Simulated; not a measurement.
# Sn2As2, r2SCAN: a self-consistent calculation at fixed positions

Program: an electronic-structure code (development build), plane waves with its own PAW datasets. The cell is strained, with displaced atoms. It was generated, and needn't be a real material.

## Input

Lengths are in Å, energies in eV and positions fractional. Keys for the starting density, mixing and convergence are left out.

```yaml
crystal:
  lattice:
    - [-2.922198, 5.671572, 2.843291]
    - [2.91388, -0.008203, 2.851379]
    - [2.894867, 2.816716, 0.01081]
  atoms:
    - { symbol: Sn, position: [0.042423, 0.953132, 0.082916] }
    - { symbol: Sn, position: [0.457307, 0.535483, 0.05474] }
    - { symbol: As, position: [0.246207, 0.844665, 0.54654] }
    - { symbol: As, position: [0.782159, 0.217335, 0.468066] }
kpoints:
  mp_grid: { grid: [3, 5, 6], shift: [0.0, 0.5, 0.0] }
magnetization:
  spin_polarized: false
scf:
  occupations: { method: cold, width: 0.246 }
  lower_state_search: "off"
hamiltonian:
  pseudopotentials: { kind: paw }
  xc: r2scan
basis:
  ecutwfc: 500
```

## Result

- Free energy: -21805.0496 eV per cell, -5451.2624 eV per atom (its zero depends on the PAW datasets)
- Energy extrapolated to zero smearing: -21805.0533 eV per cell
- Valence electrons: 58
- k-points at the start of the run: 46
- Spin: not polarised

Electrons near each atom are the smooth valence density's integral over a sphere (radii in Å: Sn 1.40, As 1.40). The spheres may overlap, only waves up to 11 Å⁻¹ are summed, and the values aren't ionic charges.

| Atom | Electrons |
|---|---|
| Sn 1 | 12.36 |
| Sn 2 | 12.22 |
| As 3 | 14.40 |
| As 4 | 13.94 |

Long-wave Fourier components of the smooth valence density, as its integral over the cell times exp(-iG·r), in electrons:

| h k l | d, Å | Re | Im |
|---|---|---|---|
| 1 0 0 | 6.614 | 3.08 | -6.63 |
| 0 1 1 | 3.487 | -11.7 | 6.02 |
| 0 1 0 | 3.440 | 8.23 | 3.00 |
| 1 0 1 | 3.410 | 0.27 | -5.99 |
| 1 -1 0 | 3.313 | -3.39 | -2.49 |
| 2 0 0 | 3.307 | -5.43 | 3.72 |
| 1 1 1 | 3.301 | -1.32 | -0.78 |
| 0 0 1 | 3.284 | -4.83 | -6.36 |
| 1 -1 -1 | 2.906 | 27.3 | 7.76 |
| 1 1 0 | 2.844 | 33.3 | -4.71 |
| 2 0 1 | 2.828 | 30.2 | -9.55 |
| 2 -1 0 | 2.641 | -11.1 | -10.5 |
| 1 0 -1 | 2.625 | -5.35 | -2.03 |
| 2 1 1 | 2.608 | 4.85 | -7.69 |

This state isn't known to be the ground state.
